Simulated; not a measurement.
# F12CdPtSn2, r2SCAN: a self-consistent calculation at fixed positions

Program: an electronic-structure code (development build), plane waves with its own PAW datasets. The cell is a stack of two films. It was generated, and needn't be a real material.

## Input

Lengths are in Å, energies in eV and positions fractional. Keys for the starting density, mixing and convergence are left out.

```yaml
crystal:
  lattice:
    - [5.382682, 0.060592, -0.071854]
    - [-2.743814, -4.600986, 0.136882]
    - [-0.13555, -0.21991, 10.296837]
  atoms:
    - { symbol: F, position: [0.692, 0.37542, 0.360428] }
    - { symbol: F, position: [0.981168, 0.011326, 0.355764] }
    - { symbol: F, position: [0.335593, 0.705655, 0.351906] }
    - { symbol: F, position: [0.326504, 0.064077, 0.134145] }
    - { symbol: F, position: [0.036687, 0.392196, 0.128553] }
    - { symbol: F, position: [0.632569, 0.67698, 0.120077] }
    - { symbol: Cd, position: [0.98991, 0.697355, 0.24504] }
    - { symbol: Pt, position: [0.340746, 0.389336, 0.043965] }
    - { symbol: Sn, position: [0.465717, 0.270984, 0.661079] }
    - { symbol: Sn, position: [0.808392, 0.954118, 0.922777] }
    - { symbol: F, position: [0.669738, 0.652856, 0.801172] }
    - { symbol: F, position: [0.652785, 0.09202, 0.804051] }
    - { symbol: F, position: [0.244597, 0.909492, 0.498444] }
    - { symbol: F, position: [0.257587, 0.444055, 0.51272] }
    - { symbol: F, position: [0.079656, 0.085949, 0.811877] }
    - { symbol: F, position: [0.808658, 0.465545, 0.50776] }
kpoints:
  mp_grid: { grid: [4, 4, 2], shift: [0.0, 0.5, 0.0] }
magnetization:
  spin_polarized: false
scf:
  occupations: { method: fermi_dirac }
  lower_state_search: "off"
hamiltonian:
  pseudopotentials: { kind: paw }
  xc: r2scan
basis:
  ecutwfc: 500
```

## Result

- Free energy: -42578.5673 eV per cell, -2661.1605 eV per atom (its zero depends on the PAW datasets)
- Energy extrapolated to zero smearing: -42578.3681 eV per cell
- Valence electrons: 150
- k-points at the start of the run: 16
- Spin: not polarised

Electrons near each atom are the smooth valence density's integral over a sphere (radii in Å: F 0.96, Cd 1.40, Pt 1.40, Sn 1.40). The spheres may overlap, only waves up to 11 Å⁻¹ are summed, and the values aren't ionic charges.

| Atom | Electrons |
|---|---|
| F 1 | 6.61 |
| F 2 | 6.57 |
| F 3 | 6.55 |
| F 4 | 6.77 |
| F 5 | 6.76 |
| F 6 | 6.93 |
| Cd 7 | 18.92 |
| Pt 8 | 17.77 |
| Sn 9 | 11.82 |
| Sn 10 | 13.67 |
| F 11 | 6.80 |
| F 12 | 6.87 |
| F 13 | 6.51 |
| F 14 | 6.53 |
| F 15 | 6.96 |
| F 16 | 6.56 |

Long-wave Fourier components of the smooth valence density, as its integral over the cell times exp(-iG·r), in electrons:

| h k l | d, Å | Re | Im |
|---|---|---|---|
| 0 0 1 | 10.287 | 9.41 | -17.6 |
| 0 0 2 | 5.143 | -3.58 | 1.12 |
| 1 -1 0 | 4.681 | 23.0 | -15.2 |
| 1 0 0 | 4.592 | 3.24 | -3.72 |
| 0 1 0 | 4.567 | -8.56 | -2.12 |
| 1 -1 -1 | 4.334 | 36.2 | 9.44 |
| 0 1 1 | 4.242 | 28.3 | 16.3 |
| 1 0 -1 | 4.194 | 11.3 | 26.7 |
| 1 0 1 | 4.193 | -14.5 | -16.3 |
| 1 -1 1 | 4.191 | 12.5 | 33.7 |
| 0 1 -1 | 4.109 | -14.7 | -19.1 |
| 1 -1 -2 | 3.541 | 20.8 | 21.3 |
| 0 1 2 | 3.490 | -23.3 | 6.93 |
| 0 0 3 | 3.429 | -12.5 | -9.67 |

This state isn't known to be the ground state.
